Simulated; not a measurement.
# Au2Rh2, PBEsol: a self-consistent calculation at fixed positions

Program: an electronic-structure code (development build), plane waves with its own PAW datasets. The cell is a known structure type with other elements put in, at an estimated volume. It was generated, and needn't be a real material.

## Input

Lengths are in Å, energies in eV and positions fractional. Keys for the starting density, mixing and convergence are left out.

```yaml
crystal:
  lattice:
    - [2.16524059, 3.75030635, 0.0]
    - [-2.16524059, 3.75030635, 0.0]
    - [0.0, 0.0, 4.64133062]
  atoms:
    - { symbol: Au, position: [0.0, 0.0, 0.0] }
    - { symbol: Au, position: [0.0, 0.0, 0.5] }
    - { symbol: Rh, position: [0.3333, 0.3334, 0.25], spin: 1, spin_axis: [1.0, 0.0, 0.0] }
    - { symbol: Rh, position: [0.6666, 0.6667, 0.75], spin: 1, spin_axis: [-0.5, 0.86602, 0.0] }
kpoints:
  mp_grid: { grid: [5, 5, 4], shift: [0.0, 0.0, 0.0] }
magnetization:
  noncollinear: true
  spin_orbit: false
scf:
  occupations: { method: cold, width: 0.1783 }
hamiltonian:
  pseudopotentials: { kind: paw }
  xc: pbesol
basis:
  ecutwfc: 420
```

## Result

- Free energy: -38686.6758 eV per cell, -9671.6689 eV per atom (its zero depends on the PAW datasets)
- Energy extrapolated to zero smearing: -38686.6836 eV per cell
- Valence electrons: 72
- k-points at the start of the run: 27
- Spin: spinor wavefunctions
- Total spin moment of the cell: about (0.8, 1.4, 0.0) μB

Electrons near each atom are the smooth valence density's integral over a sphere (radii in Å: Au 1.40, Rh 1.40). The spheres may overlap, only waves up to 11 Å⁻¹ are summed, and the values aren't ionic charges. The spin moments are the program's own, under a smooth weight round each atom that overlaps its neighbours', so an atom can show some of a neighbour's spin and they needn't add up to the total.

| Atom | Electrons | Spin moment (x, y, z), μB |
|---|---|---|
| Au 1 | 18.33 | 0.04, 0.07, 0.00 |
| Au 2 | 18.33 | 0.04, 0.07, 0.00 |
| Rh 3 | 15.94 | 0.32, 0.55, 0.00 |
| Rh 4 | 15.94 | 0.32, 0.55, 0.00 |

Long-wave Fourier components of the smooth valence density, as its integral over the cell times exp(-iG·r), in electrons:

| h k l | d, Å | Re | Im |
|---|---|---|---|
| 0 1 0 | 3.750 | 15.0 | 0.00 |
| 1 0 0 | 3.750 | 15.0 | 0.00 |
| 1 1 0 | 3.750 | 15.0 | 0.00 |
| 0 1 1 | 2.917 | -18.0 | 0.01 |
| 0 1 -1 | 2.917 | 18.0 | -0.01 |
| 1 0 1 | 2.917 | -18.0 | -0.01 |
| 1 0 -1 | 2.917 | 18.0 | 0.01 |
| 1 1 1 | 2.917 | 18.0 | 0.00 |
| 1 1 -1 | 2.917 | -18.0 | 0.00 |
| 0 0 2 | 2.321 | 1.14 | 0.00 |
| 1 -1 0 | 2.165 | 31.0 | 0.01 |
| 1 2 0 | 2.165 | 31.0 | 0.00 |
| 2 1 0 | 2.165 | 31.0 | 0.00 |
| 0 1 2 | 1.973 | 20.3 | 0.00 |

This state isn't known to be the ground state.
